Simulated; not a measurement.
# Br6Au2Rb2, a composed functional: a self-consistent calculation at fixed positions

Program: an electronic-structure code (development build), plane waves with its own PAW datasets. The cell is a slab in vacuum. It was generated, and needn't be a real material.

## Input

Lengths are in Å, energies in eV and positions fractional. Keys for the starting density, mixing and convergence are left out.

```yaml
crystal:
  lattice:
    - [7.164622, 0.0, 0.0]
    - [-3.250487, 7.696144, 0.0]
    - [0.0, 0.0, 21.46842193]
  atoms:
    - { symbol: Br, position: [0.118252, 0.678441, 0.41548348] }
    - { symbol: Br, position: [0.559583, 0.523105, 0.52400776] }
    - { symbol: Au, position: [0.701275, 0.230443, 0.60406964] }
    - { symbol: Rb, position: [0.058414, 0.938731, 0.55575473] }
    - { symbol: Rb, position: [0.670202, 0.304428, 0.40214577] }
    - { symbol: Au, position: [0.366619, 0.605329, 0.47041388] }
    - { symbol: Br, position: [0.246179, 0.229336, 0.41024614] }
    - { symbol: Br, position: [0.706622, 0.851871, 0.39593036] }
    - { symbol: Br, position: [0.536672, 0.006278, 0.5396077] }
    - { symbol: Br, position: [0.002026, 0.31067, 0.54272178] }
kpoints:
  mp_grid: { grid: [3, 3, 1], shift: [0.0, 0.5, 0.0] }
magnetization:
  spin_polarized: false
scf:
  occupations: { method: cold, width: 0.0156 }
  lower_state_search: "off"
hamiltonian:
  pseudopotentials: { kind: paw }
  xc: { exchange: { b88: 0.7, rpbe: 0.3 }, correlation: pbe }
efield:
  axis: 3
  dipole_correction: true
  amplitude: -0.279
basis:
  ecutwfc: 420
```

## Result

- Free energy: -49684.5751 eV per cell, -4968.4575 eV per atom (its zero depends on the PAW datasets)
- Energy extrapolated to zero smearing: -49684.5751 eV per cell
- Valence electrons: 98
- k-points at the start of the run: 5
- Spin: not polarised

Electrons near each atom are the smooth valence density's integral over a sphere (radii in Å: Br 1.40, Au 1.40, Rb 1.40). The spheres may overlap, only waves up to 11 Å⁻¹ are summed, and the values aren't ionic charges.

| Atom | Electrons |
|---|---|
| Br 1 | 6.12 |
| Br 2 | 6.55 |
| Au 3 | 17.95 |
| Rb 4 | 7.44 |
| Rb 5 | 7.48 |
| Au 6 | 18.04 |
| Br 7 | 6.01 |
| Br 8 | 5.89 |
| Br 9 | 6.26 |
| Br 10 | 6.12 |

Long-wave Fourier components of the smooth valence density, as its integral over the cell times exp(-iG·r), in electrons:

| h k l | d, Å | Re | Im |
|---|---|---|---|
| 0 0 1 | 21.468 | -86.2 | -0.93 |
| 0 0 2 | 10.734 | 56.3 | 1.11 |
| 0 1 0 | 7.696 | -7.53 | -11.7 |
| 0 1 1 | 7.245 | 19.5 | 14.0 |
| 0 1 -1 | 7.245 | -3.16 | 1.41 |
| 0 0 3 | 7.156 | -20.7 | -0.45 |
| 1 0 0 | 6.600 | -15.7 | 6.43 |
| 1 -1 0 | 6.386 | -13.0 | 10.6 |
| 1 0 1 | 6.309 | 4.31 | -1.33 |
| 1 0 -1 | 6.309 | 24.3 | -3.80 |
| 0 1 2 | 6.255 | -27.9 | -9.12 |
| 0 1 -2 | 6.255 | 8.43 | 13.6 |
| 1 -1 1 | 6.121 | 13.0 | -20.6 |
| 1 -1 -1 | 6.121 | 6.37 | -1.86 |

This state isn't known to be the ground state.
